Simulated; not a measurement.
# GdSePt2Al4, r2SCAN +U: a self-consistent calculation at fixed positions

Program: an electronic-structure code (development build), plane waves with its own PAW datasets. The cell is a stack of two films. It was generated, and needn't be a real material.

## Input

Lengths are in Å, energies in eV and positions fractional. Keys for the starting density, mixing and convergence are left out.

```yaml
crystal:
  lattice:
    - [4.142897, 3.2e-05, -0.003763]
    - [2.071421, -3.597523, 0.001508]
    - [-0.009661, -0.010048, 10.639192]
  atoms:
    - { symbol: Gd, position: [0.795186, 0.998763, 0.089757] }
    - { symbol: Se, position: [0.33742, 0.756127, 0.247997] }
    - { symbol: Pt, position: [0.461354, 0.579756, 0.488899] }
    - { symbol: Pt, position: [0.710927, 0.906537, 0.794963] }
    - { symbol: Al, position: [0.71583, 0.884619, 0.554073] }
    - { symbol: Al, position: [0.042554, 0.166984, 0.879389] }
    - { symbol: Al, position: [0.068931, 0.195864, 0.383148] }
    - { symbol: Al, position: [0.381401, 0.554359, 0.735584] }
kpoints:
  mp_grid: { grid: [5, 5, 2], shift: [0.5, 0.5, 0.0] }
magnetization:
  spin_polarized: true
scf:
  occupations: { method: methfessel_paxton, width: 0.0299 }
hamiltonian:
  pseudopotentials: { kind: paw }
  xc: r2scan
  hubbard:
    projectors: all-electron-ortho-atomic
    sites: [{ species: Gd, l: f, u_eff: 3.14 }]
basis:
  ecutwfc: 500
```

## Result

- Free energy: -42063.5869 eV per cell, -5257.9484 eV per atom (its zero depends on the PAW datasets)
- Energy extrapolated to zero smearing: -42063.5869 eV per cell
- Valence electrons: 82
- k-points at the start of the run: 26
- Spin: collinear
- Total spin moment of the cell: about 7.7 μB

Electrons near each atom are the smooth valence density's integral over a sphere (radii in Å: Gd 1.40, Se 1.40, Pt 1.40, Al 1.40). The spheres may overlap, only waves up to 11 Å⁻¹ are summed, and the values aren't ionic charges. The spin moments are the program's own, from other spheres that don't overlap.

| Atom | Electrons | Spin moment, μB |
|---|---|---|
| Gd 1 | 15.77 | 7.13 |
| Se 2 | 15.43 | -0.01 |
| Pt 3 | 17.44 | 0.02 |
| Pt 4 | 17.41 | 0.00 |
| Al 5 | 2.67 | 0.01 |
| Al 6 | 2.44 | 0.01 |
| Al 7 | 2.45 | 0.00 |
| Al 8 | 2.41 | 0.00 |

Eigenvalues of the Hubbard occupation matrices (spin up; spin down):

- Gd 1 4f: 1.00 1.00 1.00 1.00 1.00 1.00 1.00; 0.00 0.00 0.00 0.00 0.00 0.01 0.01

Long-wave Fourier components of the smooth valence density, as its integral over the cell times exp(-iG·r), in electrons:

| h k l | d, Å | Re | Im |
|---|---|---|---|
| 0 0 1 | 10.639 | -0.60 | -5.51 |
| 0 0 2 | 5.320 | -5.47 | -1.14 |
| 0 1 0 | 3.598 | 12.6 | 24.5 |
| 1 0 0 | 3.590 | -17.3 | 9.97 |
| 1 1 0 | 3.590 | 16.4 | 8.93 |
| 0 0 3 | 3.546 | -23.8 | -10.6 |
| 0 1 1 | 3.410 | 28.2 | -0.90 |
| 0 1 -1 | 3.406 | 17.4 | -7.60 |
| 1 0 -1 | 3.404 | 29.4 | 12.9 |
| 1 1 -1 | 3.402 | -1.55 | 34.3 |
| 1 1 1 | 3.401 | -19.8 | -5.95 |
| 1 0 1 | 3.399 | -1.57 | 16.5 |
| 0 1 2 | 2.983 | -14.8 | -16.3 |
| 1 0 -2 | 2.979 | -4.82 | 7.16 |

This state isn't known to be the ground state.
